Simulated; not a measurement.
# PbNa3F6, r2SCAN: a self-consistent calculation at fixed positions

Program: an electronic-structure code (development build), plane waves with its own PAW datasets. The cell is a known structure type with other elements put in, at an estimated volume. It was generated, and needn't be a real material.

## Input

Lengths are in Å, energies in eV and positions fractional. Keys for the starting density, mixing and convergence are left out.

```yaml
crystal:
  lattice:
    - [0.0, 5.913537, 0.0]
    - [2.959553, -2.956768, 4.181618]
    - [2.959553, 2.956768, -4.181618]
  atoms:
    - { symbol: Pb, position: [0.0, 0.0, 0.0] }
    - { symbol: Na, position: [0.5, 0.5, 0.5] }
    - { symbol: Na, position: [0.7515, 0.2515, 0.7485] }
    - { symbol: Na, position: [0.2485, 0.7485, 0.2515] }
    - { symbol: F, position: [0.2192, 0.2192, 0.7808] }
    - { symbol: F, position: [0.7808, 0.7808, 0.2192] }
    - { symbol: F, position: [0.2166, 0.2335, 0.2335] }
    - { symbol: F, position: [0.7834, 0.7665, 0.7665] }
    - { symbol: F, position: [0.7834, 0.2335, 0.2335] }
    - { symbol: F, position: [0.2166, 0.7665, 0.7665] }
kpoints:
  mp_grid: { grid: [4, 4, 4], shift: [0.0, 0.0, 0.0] }
magnetization:
  spin_polarized: false
scf:
  occupations: { method: fermi_dirac }
  lower_state_search: "off"
hamiltonian:
  pseudopotentials: { kind: paw }
  xc: r2scan
basis:
  ecutwfc: 500
```

## Result

- Free energy: -21246.2772 eV per cell, -2124.6277 eV per atom (its zero depends on the PAW datasets)
- Energy extrapolated to zero smearing: -21246.2525 eV per cell
- Valence electrons: 83
- k-points at the start of the run: 18
- Spin: not polarised

Electrons near each atom are the smooth valence density's integral over a sphere (radii in Å: Pb 1.40, Na 1.40, F 0.96). The spheres may overlap, only waves up to 11 Å⁻¹ are summed, and the values aren't ionic charges.

| Atom | Electrons |
|---|---|
| Pb 1 | 13.92 |
| Na 2 | 8.39 |
| Na 3 | 8.13 |
| Na 4 | 8.13 |
| F 5 | 6.87 |
| F 6 | 6.87 |
| F 7 | 6.84 |
| F 8 | 6.84 |
| F 9 | 6.84 |
| F 10 | 6.84 |

Long-wave Fourier components of the smooth valence density, as its integral over the cell times exp(-iG·r), in electrons:

| h k l | d, Å | Re | Im |
|---|---|---|---|
| 0 0 1 | 4.832 | 7.66 | 0.00 |
| 0 1 0 | 4.832 | 7.66 | 0.00 |
| 1 0 0 | 4.828 | 10.7 | 0.00 |
| 1 -1 1 | 4.828 | 10.7 | 0.00 |
| 1 0 1 | 4.184 | 15.3 | 0.00 |
| 1 -1 0 | 4.184 | 15.3 | 0.00 |
| 0 1 -1 | 4.182 | 15.8 | 0.00 |
| 0 1 1 | 2.960 | 16.6 | 0.00 |
| 1 0 -1 | 2.958 | 17.5 | 0.00 |
| 1 1 0 | 2.958 | 17.5 | 0.00 |
| 1 -2 1 | 2.958 | 17.5 | 0.00 |
| 1 -1 2 | 2.958 | 17.5 | 0.00 |
| 2 -1 1 | 2.957 | 18.1 | 0.00 |
| 1 0 2 | 2.523 | -1.97 | 0.00 |

This state isn't known to be the ground state.
